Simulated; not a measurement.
# K4HgP2O4Tl2Al2, LDA: a self-consistent calculation at fixed positions

Program: an electronic-structure code (development build), plane waves with its own PAW datasets. The cell is a stack of two films. It was generated, and needn't be a real material.

## Input

Lengths are in Å, energies in eV and positions fractional. Keys for the starting density, mixing and convergence are left out.

```yaml
crystal:
  lattice:
    - [5.508289, -0.045159, -0.024923]
    - [2.7011, -4.742662, -0.006472]
    - [-0.063125, -0.016494, 14.054916]
  atoms:
    - { symbol: K, position: [0.352235, 0.660337, 0.050535] }
    - { symbol: K, position: [0.34304, 0.655849, 0.482706] }
    - { symbol: Hg, position: [0.677229, 0.987026, 0.585594] }
    - { symbol: P, position: [0.018413, 0.32599, 0.114079] }
    - { symbol: P, position: [0.677966, 0.99428, 0.419511] }
    - { symbol: K, position: [0.019884, 0.317793, 0.351093] }
    - { symbol: K, position: [0.676336, 0.990648, 0.192085] }
    - { symbol: O, position: [0.450224, 0.478369, 0.747317] }
    - { symbol: O, position: [0.293131, 0.804398, 0.904513] }
    - { symbol: O, position: [0.45113, 0.982239, 0.750607] }
    - { symbol: O, position: [0.951635, 0.984641, 0.75369] }
    - { symbol: Tl, position: [0.635278, 0.142321, 0.944536] }
    - { symbol: Tl, position: [0.961702, 0.470068, 0.865247] }
    - { symbol: Al, position: [0.626825, 0.144254, 0.713977] }
    - { symbol: Al, position: [0.273891, 0.821901, 0.789981] }
kpoints:
  mp_grid: { grid: [4, 4, 2], shift: [0.0, 0.5, 0.5] }
magnetization:
  spin_polarized: false
scf:
  occupations: { method: fermi_dirac, width: 0.035 }
  lower_state_search: "off"
hamiltonian:
  pseudopotentials: { kind: paw }
  xc: lda
basis:
  ecutwfc: 420
```

## Result

- Free energy: -46500.7015 eV per cell, -3100.0468 eV per atom (its zero depends on the PAW datasets)
- Energy extrapolated to zero smearing: -46500.6829 eV per cell
- Valence electrons: 122
- k-points at the start of the run: 16
- Spin: not polarised

Electrons near each atom are the smooth valence density's integral over a sphere (radii in Å: K 1.40, Hg 1.40, P 1.39, O 0.95, Tl 1.40, Al 1.40). The spheres may overlap, only waves up to 11 Å⁻¹ are summed, and the values aren't ionic charges.

| Atom | Electrons |
|---|---|
| K 1 | 8.05 |
| K 2 | 7.84 |
| Hg 3 | 18.94 |
| P 4 | 4.10 |
| P 5 | 4.44 |
| K 6 | 7.85 |
| K 7 | 7.85 |
| O 8 | 5.81 |
| O 9 | 5.71 |
| O 10 | 5.79 |
| O 11 | 5.88 |
| Tl 12 | 11.16 |
| Tl 13 | 11.13 |
| Al 14 | 6.11 |
| Al 15 | 5.92 |

Long-wave Fourier components of the smooth valence density, as its integral over the cell times exp(-iG·r), in electrons:

| h k l | d, Å | Re | Im |
|---|---|---|---|
| 0 0 1 | 14.055 | 5.49 | 26.1 |
| 0 0 2 | 7.027 | 5.42 | 6.82 |
| 1 0 0 | 4.764 | -14.3 | 13.7 |
| 1 1 0 | 4.751 | -1.53 | 19.1 |
| 0 1 0 | 4.720 | 20.0 | 0.26 |
| 0 0 3 | 4.685 | -8.02 | 3.42 |
| 1 0 -1 | 4.524 | 6.70 | -0.55 |
| 1 1 -1 | 4.510 | 15.5 | -12.3 |
| 1 0 1 | 4.500 | 1.47 | -17.3 |
| 1 1 1 | 4.492 | -0.66 | -4.83 |
| 0 1 1 | 4.478 | -16.7 | 4.84 |
| 0 1 -1 | 4.471 | -8.05 | -10.9 |
| 1 0 -2 | 3.960 | -20.8 | -15.6 |
| 1 1 -2 | 3.948 | -8.99 | 6.43 |

This state isn't known to be the ground state.
